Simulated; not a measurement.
# Pt4Gd2Sn2, r2SCAN: a self-consistent calculation at fixed positions

Program: an electronic-structure code (development build), plane waves with its own PAW datasets. The cell matches entry 1523646 of the Crystallography Open Database, at 1.000 times its volume per atom.

## Input

Lengths are in Å, energies in eV and positions fractional. Keys for the starting density, mixing and convergence are left out.

```yaml
crystal:
  lattice:
    - [2.265849, 3.924565, 0.0]
    - [-2.265849, 3.924565, 0.0]
    - [0.0, 0.0, 9.066398]
  atoms:
    - { symbol: Pt, position: [0.3333, 0.3334, 0.586] }
    - { symbol: Pt, position: [0.6666, 0.6667, 0.086] }
    - { symbol: Pt, position: [0.3333, 0.3334, 0.914] }
    - { symbol: Pt, position: [0.6667, 0.6667, 0.414] }
    - { symbol: Gd, position: [0.3333, 0.3334, 0.25] }
    - { symbol: Gd, position: [0.6666, 0.6667, 0.75] }
    - { symbol: Sn, position: [0.0, 0.0, 0.0] }
    - { symbol: Sn, position: [0.0, 0.0, 0.5] }
kpoints:
  mp_grid: { grid: [5, 5, 2], shift: [0.0, 0.0, 0.0] }
magnetization:
  spin_polarized: false
scf:
  occupations: { method: fermi_dirac }
  lower_state_search: standard
hamiltonian:
  pseudopotentials: { kind: paw }
  xc: r2scan
basis:
  ecutwfc: 500
```

## Result

- Free energy: -80908.7699 eV per cell, -10113.5962 eV per atom (its zero depends on the PAW datasets)
- Energy extrapolated to zero smearing: -80908.5781 eV per cell
- Valence electrons: 136
- k-points at the start of the run: 26
- Spin: not polarised

Electrons near each atom are the smooth valence density's integral over a sphere (radii in Å: Pt 1.40, Gd 1.40, Sn 1.40). The spheres may overlap, only waves up to 11 Å⁻¹ are summed, and the values aren't ionic charges.

| Atom | Electrons |
|---|---|
| Pt 1 | 17.10 |
| Pt 2 | 17.10 |
| Pt 3 | 17.10 |
| Pt 4 | 17.10 |
| Gd 5 | 15.87 |
| Gd 6 | 15.87 |
| Sn 7 | 12.42 |
| Sn 8 | 12.42 |

Long-wave Fourier components of the smooth valence density, as its integral over the cell times exp(-iG·r), in electrons:

| h k l | d, Å | Re | Im |
|---|---|---|---|
| 0 0 2 | 4.533 | 20.8 | 0.00 |
| 0 1 0 | 3.925 | -19.7 | 0.01 |
| 1 0 0 | 3.925 | -19.7 | -0.01 |
| 1 1 0 | 3.925 | -19.7 | 0.00 |
| 0 1 1 | 3.602 | 1.63 | 0.00 |
| 0 1 -1 | 3.602 | -1.63 | 0.00 |
| 1 0 1 | 3.602 | 1.63 | -0.01 |
| 1 0 -1 | 3.602 | -1.64 | 0.00 |
| 1 1 1 | 3.602 | -1.63 | 0.00 |
| 1 1 -1 | 3.602 | 1.64 | -0.01 |
| 0 1 2 | 2.967 | 16.4 | 0.00 |
| 0 1 -2 | 2.967 | 16.4 | 0.00 |
| 1 0 2 | 2.967 | 16.4 | 0.01 |
| 1 0 -2 | 2.967 | 16.4 | 0.00 |

This state isn't known to be the ground state.
